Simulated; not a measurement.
# CaPtO2, PBE: a self-consistent calculation at fixed positions

Program: an electronic-structure code (development build), plane waves with its own PAW datasets. The cell is a known structure type with other elements put in, then strained and with its atoms displaced. It was generated, and needn't be a real material.

## Input

Lengths are in Å, energies in eV and positions fractional. Keys for the starting density, mixing and convergence are left out.

```yaml
crystal:
  lattice:
    - [4.039976, -0.004782, -0.020847]
    - [-0.004782, 4.05009, -0.010692]
    - [-0.017973, -0.009218, 3.472635]
  atoms:
    - { symbol: Ca, position: [0.497178, 0.508066, 0.522555] }
    - { symbol: Pt, position: [0.027458, 0.997414, 0.044037] }
    - { symbol: O, position: [0.51953, 0.983959, 0.990376] }
    - { symbol: O, position: [0.005489, 0.504108, 0.040425] }
kpoints:
  mp_grid: { grid: [5, 5, 5], shift: [0.0, 0.5, 0.0] }
magnetization:
  spin_polarized: false
scf:
  occupations: { method: fermi_dirac }
  lower_state_search: "off"
hamiltonian:
  pseudopotentials: { kind: paw }
  xc: pbe
basis:
  ecutwfc: 420
```

## Result

- Free energy: -15475.6779 eV per cell, -3868.9195 eV per atom (its zero depends on the PAW datasets)
- Energy extrapolated to zero smearing: -15475.6564 eV per cell
- Valence electrons: 40
- k-points at the start of the run: 63
- Spin: not polarised

Electrons near each atom are the smooth valence density's integral over a sphere (radii in Å: Ca 1.40, Pt 1.40, O 0.95). The spheres may overlap, only waves up to 11 Å⁻¹ are summed, and the values aren't ionic charges.

| Atom | Electrons |
|---|---|
| Ca 1 | 8.38 |
| Pt 2 | 17.23 |
| O 3 | 5.68 |
| O 4 | 5.68 |

Long-wave Fourier components of the smooth valence density, as its integral over the cell times exp(-iG·r), in electrons:

| h k l | d, Å | Re | Im |
|---|---|---|---|
| 0 1 0 | 4.050 | 6.50 | 1.23 |
| 1 0 0 | 4.040 | 6.33 | -1.98 |
| 0 0 1 | 3.473 | 14.9 | -3.32 |
| 1 -1 0 | 2.864 | 7.04 | -0.58 |
| 1 1 0 | 2.857 | 6.98 | -1.47 |
| 1 0 -1 | 2.647 | 14.2 | 3.45 |
| 0 1 -1 | 2.643 | 14.0 | 2.41 |
| 0 1 1 | 2.629 | 14.0 | -1.58 |
| 1 0 1 | 2.620 | 13.1 | -5.57 |
| 1 1 -1 | 2.218 | -3.37 | 0.09 |
| 1 -1 -1 | 2.213 | -3.11 | -0.06 |
| 1 -1 1 | 2.205 | -4.04 | -1.66 |
| 1 1 1 | 2.194 | -3.86 | -1.53 |
| 0 2 0 | 2.025 | 16.4 | 0.29 |

This state isn't known to be the ground state.
